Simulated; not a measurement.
# Zn2CuAs2O8, PBE: a self-consistent calculation at fixed positions

Program: an electronic-structure code (development build), plane waves with its own PAW datasets. The cell is strained, with displaced atoms. It was generated, and needn't be a real material.

## Input

Lengths are in Å, energies in eV and positions fractional. Keys for the starting density, mixing and convergence are left out.

```yaml
crystal:
  lattice:
    - [5.054554, -0.034173, 0.009226]
    - [0.422373, 6.665168, -0.002808]
    - [-1.993984, -1.733957, 4.548028]
  atoms:
    - { symbol: Zn, position: [0.226662, 0.193952, 0.732727] }
    - { symbol: Zn, position: [0.775638, 0.817924, 0.258336] }
    - { symbol: Cu, position: [0.503688, 0.502359, 0.513433] }
    - { symbol: As, position: [0.859183, 0.284217, 0.125825] }
    - { symbol: As, position: [0.138676, 0.726897, 0.848264] }
    - { symbol: O, position: [0.192648, 0.343429, 0.111202] }
    - { symbol: O, position: [0.811371, 0.657574, 0.882579] }
    - { symbol: O, position: [0.904365, 0.110897, 0.333332] }
    - { symbol: O, position: [0.0915, 0.872515, 0.65416] }
    - { symbol: O, position: [0.64934, 0.15786, 0.758051] }
    - { symbol: O, position: [0.350947, 0.840169, 0.242616] }
    - { symbol: O, position: [0.75463, 0.53363, 0.300101] }
    - { symbol: O, position: [0.259389, 0.457655, 0.705383] }
kpoints:
  mp_grid: { grid: [4, 3, 4], shift: [0.0, 0.0, 0.0] }
magnetization:
  spin_polarized: false
scf:
  occupations: { method: fermi_dirac }
  lower_state_search: "off"
hamiltonian:
  pseudopotentials: { kind: paw }
  xc: pbe
basis:
  ecutwfc: 420
```

## Result

- Free energy: -27508.6331 eV per cell, -2116.0487 eV per atom (its zero depends on the PAW datasets)
- Energy extrapolated to zero smearing: -27508.5790 eV per cell
- Valence electrons: 121
- k-points at the start of the run: 26
- Spin: not polarised

Electrons near each atom are the smooth valence density's integral over a sphere (radii in Å: Zn 1.40, Cu 1.40, As 1.40, O 0.95). The spheres may overlap, only waves up to 11 Å⁻¹ are summed, and the values aren't ionic charges.

| Atom | Electrons |
|---|---|
| Zn 1 | 11.89 |
| Zn 2 | 11.79 |
| Cu 3 | 18.75 |
| As 4 | 15.84 |
| As 5 | 15.97 |
| O 6 | 5.72 |
| O 7 | 5.72 |
| O 8 | 5.73 |
| O 9 | 5.90 |
| O 10 | 5.67 |
| O 11 | 5.58 |
| O 12 | 5.76 |
| O 13 | 5.74 |

Long-wave Fourier components of the smooth valence density, as its integral over the cell times exp(-iG·r), in electrons:

| h k l | d, Å | Re | Im |
|---|---|---|---|
| 0 1 0 | 6.224 | -16.9 | 0.30 |
| 1 0 0 | 4.667 | 8.12 | 0.55 |
| 0 0 1 | 4.551 | -2.97 | 2.53 |
| 0 1 -1 | 4.529 | 8.07 | 0.63 |
| 1 0 -1 | 4.139 | -9.08 | 2.19 |
| 1 1 -1 | 3.926 | 5.10 | -2.28 |
| 1 -1 0 | 3.902 | 15.1 | -0.62 |
| 1 1 0 | 3.586 | 15.2 | 0.56 |
| 0 1 1 | 3.171 | 7.50 | -3.30 |
| 0 2 -1 | 3.149 | -50.7 | 3.67 |
| 0 2 0 | 3.112 | -14.7 | 2.23 |
| 1 -1 -1 | 3.108 | -41.4 | -0.09 |
| 1 2 -1 | 2.851 | 18.6 | -0.27 |
| 1 -1 1 | 2.835 | -8.98 | 1.87 |

This state isn't known to be the ground state.
